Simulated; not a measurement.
# Rh6GeB3Ce2, PBE +U: a self-consistent calculation at fixed positions

Program: an electronic-structure code (development build), plane waves with its own PAW datasets. The cell is a crystal's, with a point defect. It was generated, and needn't be a real material.

## Input

Lengths are in Å, energies in eV and positions fractional. Keys for the starting density, mixing and convergence are left out.

```yaml
crystal:
  lattice:
    - [5.686898, 0.021208, 0.015733]
    - [-2.816224, 4.59183, 3.00917]
    - [0.017718, -0.217522, 6.368631]
  atoms:
    - { symbol: Rh, position: [0.990316, 0.500668, 0.026383], spin: 1.0 }
    - { symbol: Rh, position: [0.962148, 0.464682, 0.52601], spin: 1.0 }
    - { symbol: Rh, position: [0.489212, 0.044113, 0.249876], spin: 1.0 }
    - { symbol: Rh, position: [0.497604, 0.992384, 0.776621], spin: 1.0 }
    - { symbol: Rh, position: [0.515996, 0.480386, 0.999653], spin: 1.0 }
    - { symbol: Rh, position: [0.506318, 0.496305, 0.505726], spin: 1.0 }
    - { symbol: Ge, position: [0.355411, 0.688447, 0.187939] }
    - { symbol: B, position: [0.343021, 0.639299, 0.713438] }
    - { symbol: B, position: [0.668076, 0.311478, 0.341758] }
    - { symbol: B, position: [0.69325, 0.351585, 0.842304] }
    - { symbol: Ce, position: [0.936983, 0.983523, 0.005668], spin: -1.0 }
    - { symbol: Ce, position: [0.959811, 0.957044, 0.534534], spin: -1.0 }
kpoints:
  mp_grid: { grid: [4, 4, 4], shift: [0.0, 0.5, 0.5] }
magnetization:
  spin_polarized: true
scf:
  occupations: { method: fermi_dirac }
hamiltonian:
  pseudopotentials: { kind: paw }
  xc: pbe
  hubbard:
    sites: [{ species: Ce, l: f, u_eff: 5.36 }]
    projectors: all-electron-ortho-atomic
basis:
  ecutwfc: 420
```

## Result

- Free energy: -56333.9317 eV per cell, -4694.4943 eV per atom (its zero depends on the PAW datasets)
- Energy extrapolated to zero smearing: -56333.8447 eV per cell
- Valence electrons: 149
- k-points at the start of the run: 32
- Spin: collinear
- Total spin moment of the cell: about -2.1 μB

Electrons near each atom are the smooth valence density's integral over a sphere (radii in Å: Rh 1.40, Ge 1.40, B 1.15, Ce 1.40). The spheres may overlap, only waves up to 11 Å⁻¹ are summed, and the values aren't ionic charges. The spin moments are the program's own, from other spheres that don't overlap.

| Atom | Electrons | Spin moment, μB |
|---|---|---|
| Rh 1 | 16.66 | 0.01 |
| Rh 2 | 16.60 | 0.01 |
| Rh 3 | 16.98 | 0.01 |
| Rh 4 | 16.70 | 0.01 |
| Rh 5 | 16.87 | 0.01 |
| Rh 6 | 16.59 | 0.01 |
| Ge 7 | 14.19 | 0.00 |
| B 8 | 2.75 | 0.00 |
| B 9 | 3.30 | 0.00 |
| B 10 | 3.14 | 0.00 |
| Ce 11 | 9.47 | -1.00 |
| Ce 12 | 9.43 | -1.00 |

Long-wave Fourier components of the smooth valence density, as its integral over the cell times exp(-iG·r), in electrons:

| h k l | d, Å | Re | Im |
|---|---|---|---|
| 0 0 1 | 5.446 | 6.79 | -7.13 |
| 0 1 1 | 5.104 | 4.81 | 8.23 |
| 1 0 0 | 4.883 | -23.7 | 3.01 |
| 1 -1 0 | 4.849 | -21.1 | 1.56 |
| 0 1 0 | 4.703 | -20.5 | 3.55 |
| 1 0 1 | 4.251 | -12.4 | 3.02 |
| 1 -1 -1 | 4.226 | -6.98 | -3.33 |
| 1 0 -1 | 3.228 | 3.63 | -8.91 |
| 1 -1 1 | 3.219 | -1.49 | 7.43 |
| 0 1 2 | 3.178 | -42.2 | 4.71 |
| 1 1 1 | 3.092 | 1.57 | -3.00 |
| 1 -2 -1 | 3.065 | 7.83 | 18.3 |
| 0 1 -1 | 2.893 | -3.34 | 0.94 |
| 2 -1 0 | 2.843 | -0.44 | 5.76 |

This state isn't known to be the ground state. An open f shell has many self-consistent states, and a run often ends in a higher one.
